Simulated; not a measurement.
# O6Cr2, r2SCAN +U: a self-consistent calculation at fixed positions

Program: an electronic-structure code (development build), plane waves with its own PAW datasets. The cell is strained, with displaced atoms. It was generated, and needn't be a real material.

## Input

Lengths are in Å, energies in eV and positions fractional. Keys for the starting density, mixing and convergence are left out.

```yaml
crystal:
  lattice:
    - [2.3967614, 4.18143652, 0.0597867]
    - [2.3101725, -4.13297629, -0.06040136]
    - [0.0007371, -0.08066379, -5.6600121]
  atoms:
    - { symbol: O, position: [0.14689504, 0.47105817, 0.73978123] }
    - { symbol: O, position: [0.43450591, 0.12715873, 0.25968242] }
    - { symbol: Cr, position: [0.91214222, 0.11466796, 0.73961263], spin: 3.0 }
    - { symbol: Cr, position: [0.10652755, 0.91188503, 0.25511753], spin: 3.0 }
    - { symbol: O, position: [0.8939826, 0.89098981, 0.98324286] }
    - { symbol: O, position: [0.90081552, 0.86391576, 0.49570256] }
    - { symbol: O, position: [0.65199441, 0.22521832, 0.73193605] }
    - { symbol: O, position: [0.18611368, 0.63422422, 0.25734891] }
kpoints:
  mp_grid: { grid: [4, 5, 3], shift: [0.0, 0.0, 0.5] }
magnetization:
  spin_polarized: true
scf:
  occupations: { method: gaussian, width: 0.0556 }
hamiltonian:
  pseudopotentials: { kind: paw }
  xc: r2scan
  hubbard:
    projectors: all-electron-ortho-atomic
    sites: [{ species: Cr, l: d, u: 2.76, j: 0.94 }]
basis:
  ecutwfc: 500
```

## Result

- Free energy: -10165.6092 eV per cell, -1270.7012 eV per atom (its zero depends on the PAW datasets)
- Energy extrapolated to zero smearing: -10165.6092 eV per cell
- Valence electrons: 64
- k-points at the start of the run: 31
- Spin: collinear, with every site's spin moment under 0.01 μB

Electrons near each atom are the smooth valence density's integral over a sphere (radii in Å: O 0.95, Cr 1.40). The spheres may overlap, only waves up to 11 Å⁻¹ are summed, and the values aren't ionic charges.

| Atom | Electrons |
|---|---|
| O 1 | 5.89 |
| O 2 | 6.20 |
| Cr 3 | 17.09 |
| Cr 4 | 18.14 |
| O 5 | 5.79 |
| O 6 | 5.83 |
| O 7 | 5.69 |
| O 8 | 5.77 |

Long-wave Fourier components of the smooth valence density, as the integral over the cell of the density times exp(-iG·r), in electrons:

| h k l | d, Å | Re | Im |
|---|---|---|---|
| 0 0 1 | 5.658 | -2.76 | 0.40 |
| 1 -1 0 | 4.155 | 3.39 | -2.00 |
| 1 0 0 | 4.132 | 23.3 | -1.47 |
| 0 1 0 | 4.059 | 20.3 | -0.04 |
| 1 -1 -1 | 3.396 | 24.3 | 1.17 |
| 1 0 -1 | 3.359 | 17.1 | -3.35 |
| 0 1 1 | 3.321 | 16.9 | -4.39 |
| 1 0 1 | 3.316 | -18.2 | 3.60 |
| 1 -1 1 | 3.304 | -22.5 | 0.62 |
| 0 1 -1 | 3.276 | -16.8 | 4.90 |
| 0 0 2 | 2.829 | -25.8 | 0.02 |
| 2 -1 0 | 2.409 | 6.31 | 12.7 |
| 1 -1 -2 | 2.370 | 10.2 | -1.77 |
| 1 -2 0 | 2.366 | 6.49 | -14.6 |

This state isn't known to be the ground state.
